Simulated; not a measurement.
# CsTiCl3, a composed functional: a self-consistent calculation at fixed positions

Program: an electronic-structure code (development build), plane waves with its own PAW datasets. The cell is a known structure type with other elements put in, at an estimated volume. It was generated, and needn't be a real material.

## Input

Lengths are in Å, energies in eV and positions fractional. Keys for the starting density, mixing and convergence are left out.

```yaml
crystal:
  lattice:
    - [5.0919331, 0.0, 0.0]
    - [0.0, 5.0919331, 0.0]
    - [0.0, 0.0, 5.0919331]
  atoms:
    - { symbol: Cs, position: [0.0, 0.0, 0.0] }
    - { symbol: Ti, position: [0.5, 0.5, 0.5], spin: 1.0 }
    - { symbol: Cl, position: [0.0, 0.5, 0.5] }
    - { symbol: Cl, position: [0.5, 0.0, 0.5] }
    - { symbol: Cl, position: [0.5, 0.5, 0.0] }
kpoints:
  mp_grid: { grid: [4, 4, 4], shift: [0, 0, 0] }
magnetization:
  spin_polarized: true
scf:
  occupations: { method: fermi_dirac }
hamiltonian:
  pseudopotentials: { kind: paw }
  xc:
    exchange: pbe
    correlation: pbe
    exx: { coeff: 0.406, omega: 0.181 }
basis:
  ecutwfc: 420
```

## Result

- Free energy: -11429.6835 eV per cell, -2285.9367 eV per atom (its zero depends on the PAW datasets)
- Energy extrapolated to zero smearing: -11429.6835 eV per cell
- Valence electrons: 42
- k-points at the start of the run: 10
- Spin: collinear
- Total spin moment of the cell: about 2.0 μB

Electrons near each atom are the smooth valence density's integral over a sphere (radii in Å: Cs 1.40, Ti 1.40, Cl 1.28). The spheres may overlap, only waves up to 11 Å⁻¹ are summed, and the values aren't ionic charges. The spin moments are the program's own, from other spheres that don't overlap.

| Atom | Electrons | Spin moment, μB |
|---|---|---|
| Cs 1 | 6.70 | 0.00 |
| Ti 2 | 10.69 | 1.60 |
| Cl 3 | 6.31 | 0.01 |
| Cl 4 | 6.31 | 0.01 |
| Cl 5 | 6.31 | 0.01 |

Long-wave Fourier components of the smooth valence density, as its integral over the cell times exp(-iG·r), in electrons:

| h k l | d, Å | Re | Im |
|---|---|---|---|
| 0 0 1 | 5.092 | -9.36 | 0.00 |
| 0 1 0 | 5.092 | -9.36 | 0.00 |
| 1 0 0 | 5.092 | -9.36 | 0.00 |
| 0 1 1 | 3.600 | 7.91 | 0.00 |
| 0 1 -1 | 3.600 | 7.83 | 0.00 |
| 1 0 1 | 3.600 | 7.83 | 0.00 |
| 1 0 -1 | 3.600 | 7.91 | 0.00 |
| 1 1 0 | 3.600 | 7.83 | 0.00 |
| 1 -1 0 | 3.600 | 7.91 | 0.00 |
| 1 1 1 | 2.940 | 6.00 | 0.00 |
| 1 1 -1 | 2.940 | 6.00 | 0.00 |
| 1 -1 1 | 2.940 | 6.00 | 0.00 |
| 1 -1 -1 | 2.940 | 5.94 | 0.00 |
| 0 0 2 | 2.546 | 16.4 | 0.00 |

This state isn't known to be the ground state.
